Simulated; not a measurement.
# Be2K2F7Pb, r2SCAN: a self-consistent calculation at fixed positions

Program: an electronic-structure code (development build), plane waves with its own PAW datasets. The cell is a crystal's, with a point defect. It was generated, and needn't be a real material.

## Input

Lengths are in Å, energies in eV and positions fractional. Keys for the starting density, mixing and convergence are left out.

```yaml
crystal:
  lattice:
    - [5.510955, -0.172667, -0.074246]
    - [-2.905012, 4.78301, -0.044873]
    - [-2.898328, 1.533285, 7.066628]
  atoms:
    - { symbol: Be, position: [0.42248, 0.633497, 0.220715] }
    - { symbol: Be, position: [0.593062, 0.381373, 0.786644] }
    - { symbol: K, position: [0.219904, 0.834373, 0.605214] }
    - { symbol: K, position: [0.754838, 0.195441, 0.368351] }
    - { symbol: F, position: [0.33456, 0.648525, 0.987348] }
    - { symbol: F, position: [0.641761, 0.34151, 0.01274] }
    - { symbol: Pb, position: [0.003699, 0.005295, 0.98794] }
    - { symbol: F, position: [0.293364, 0.728629, 0.300087] }
    - { symbol: F, position: [0.240359, 0.229222, 0.283565] }
    - { symbol: F, position: [0.777885, 0.717284, 0.323951] }
    - { symbol: F, position: [0.746438, 0.295871, 0.746662] }
    - { symbol: F, position: [0.282971, 0.282308, 0.72036] }
kpoints:
  mp_grid: { grid: [4, 4, 3], shift: [0.5, 0.5, 0.0] }
magnetization:
  spin_polarized: false
scf:
  occupations: { method: fermi_dirac }
  lower_state_search: "off"
hamiltonian:
  pseudopotentials: { kind: paw }
  xc: r2scan
basis:
  ecutwfc: 500
```

## Result

- Free energy: -20873.7786 eV per cell, -1739.4816 eV per atom (its zero depends on the PAW datasets)
- Energy extrapolated to zero smearing: -20873.7188 eV per cell
- Valence electrons: 85
- k-points at the start of the run: 24
- Spin: not polarised

Electrons near each atom are the smooth valence density's integral over a sphere (radii in Å: Be 1.31, K 1.40, F 0.96, Pb 1.40). The spheres may overlap, only waves up to 11 Å⁻¹ are summed, and the values aren't ionic charges.

| Atom | Electrons |
|---|---|
| Be 1 | 4.36 |
| Be 2 | 6.63 |
| K 3 | 7.85 |
| K 4 | 7.86 |
| F 5 | 6.73 |
| F 6 | 6.76 |
| Pb 7 | 11.71 |
| F 8 | 6.81 |
| F 9 | 6.73 |
| F 10 | 6.76 |
| F 11 | 6.86 |
| F 12 | 6.83 |

Long-wave Fourier components of the smooth valence density, as its integral over the cell times exp(-iG·r), in electrons:

| h k l | d, Å | Re | Im |
|---|---|---|---|
| 0 0 1 | 7.052 | 6.80 | -5.80 |
| 1 -1 -1 | 4.764 | 3.58 | 5.70 |
| 0 1 0 | 4.611 | 2.68 | -7.14 |
| 1 0 0 | 4.473 | 0.95 | -6.63 |
| 1 -1 0 | 4.422 | 1.76 | -4.37 |
| 1 0 -1 | 4.298 | -0.55 | 1.10 |
| 0 1 1 | 4.230 | 8.91 | -3.76 |
| 1 -1 -2 | 3.599 | 5.84 | -1.41 |
| 0 1 -1 | 3.571 | -10.6 | -1.94 |
| 0 0 2 | 3.526 | -5.30 | 9.95 |
| 1 0 1 | 3.409 | 2.20 | 1.38 |
| 1 -1 1 | 3.187 | 12.9 | -1.67 |
| 1 0 -2 | 3.186 | 13.8 | 2.42 |
| 0 1 2 | 3.087 | 5.85 | 8.48 |

This state isn't known to be the ground state.
